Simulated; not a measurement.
# Rh8Gd4, r2SCAN: a self-consistent calculation at fixed positions

Program: an electronic-structure code (development build), plane waves with its own PAW datasets. The cell is a known structure type with other elements put in, at an estimated volume. It was generated, and needn't be a real material.

## Input

Lengths are in Å, energies in eV and positions fractional. Keys for the starting density, mixing and convergence are left out.

```yaml
crystal:
  lattice:
    - [5.234138, 0.0, 0.0]
    - [-2.617069, 4.532897, 0.0]
    - [0.0, 0.0, 8.696993]
  atoms:
    - { symbol: Rh, position: [0.0, 0.0, 0.0] }
    - { symbol: Rh, position: [0.0, 0.0, 0.5] }
    - { symbol: Rh, position: [0.833, 0.666, 0.25] }
    - { symbol: Rh, position: [0.167, 0.833, 0.75] }
    - { symbol: Rh, position: [0.334, 0.167, 0.25] }
    - { symbol: Rh, position: [0.167, 0.334, 0.75] }
    - { symbol: Rh, position: [0.833, 0.167, 0.25] }
    - { symbol: Rh, position: [0.666, 0.833, 0.75] }
    - { symbol: Gd, position: [0.3333, 0.6667, 0.063] }
    - { symbol: Gd, position: [0.6666, 0.3333, 0.563] }
    - { symbol: Gd, position: [0.3333, 0.6667, 0.437] }
    - { symbol: Gd, position: [0.6667, 0.3334, 0.937] }
kpoints:
  mp_grid: { grid: [4, 4, 2], shift: [0.0, 0.0, 0.0] }
magnetization:
  spin_polarized: false
scf:
  occupations: { method: fermi_dirac }
  lower_state_search: standard
hamiltonian:
  pseudopotentials: { kind: paw }
  xc: r2scan
basis:
  ecutwfc: 500
```

## Result

- Free energy: -88682.7548 eV per cell, -7390.2296 eV per atom (its zero depends on the PAW datasets)
- Energy extrapolated to zero smearing: -88682.3532 eV per cell
- Valence electrons: 208
- k-points at the start of the run: 14
- Spin: not polarised

Electrons near each atom are the smooth valence density's integral over a sphere (radii in Å: Rh 1.40, Gd 1.40). The spheres may overlap, only waves up to 11 Å⁻¹ are summed, and the values aren't ionic charges.

| Atom | Electrons |
|---|---|
| Rh 1 | 16.45 |
| Rh 2 | 16.45 |
| Rh 3 | 16.49 |
| Rh 4 | 16.49 |
| Rh 5 | 16.49 |
| Rh 6 | 16.49 |
| Rh 7 | 16.49 |
| Rh 8 | 16.49 |
| Gd 9 | 15.99 |
| Gd 10 | 15.99 |
| Gd 11 | 15.99 |
| Gd 12 | 15.99 |

Long-wave Fourier components of the smooth valence density, as its integral over the cell times exp(-iG·r), in electrons:

| h k l | d, Å | Re | Im |
|---|---|---|---|
| 1 0 0 | 4.533 | 13.5 | 0.00 |
| 0 1 0 | 4.533 | 13.5 | 0.00 |
| 1 -1 0 | 4.533 | 13.5 | -0.01 |
| 0 0 2 | 4.348 | -16.2 | 0.00 |
| 0 1 1 | 4.020 | -5.40 | 0.00 |
| 0 1 -1 | 4.020 | 5.39 | 0.01 |
| 1 0 1 | 4.020 | 5.40 | 0.00 |
| 1 0 -1 | 4.020 | -5.39 | 0.01 |
| 1 -1 1 | 4.020 | -5.40 | 0.01 |
| 1 -1 -1 | 4.020 | 5.40 | -0.01 |
| 0 1 2 | 3.138 | -3.96 | 0.00 |
| 0 1 -2 | 3.138 | -3.96 | 0.01 |
| 1 0 2 | 3.138 | -3.96 | 0.00 |
| 1 0 -2 | 3.138 | -3.96 | -0.01 |

This state isn't known to be the ground state.
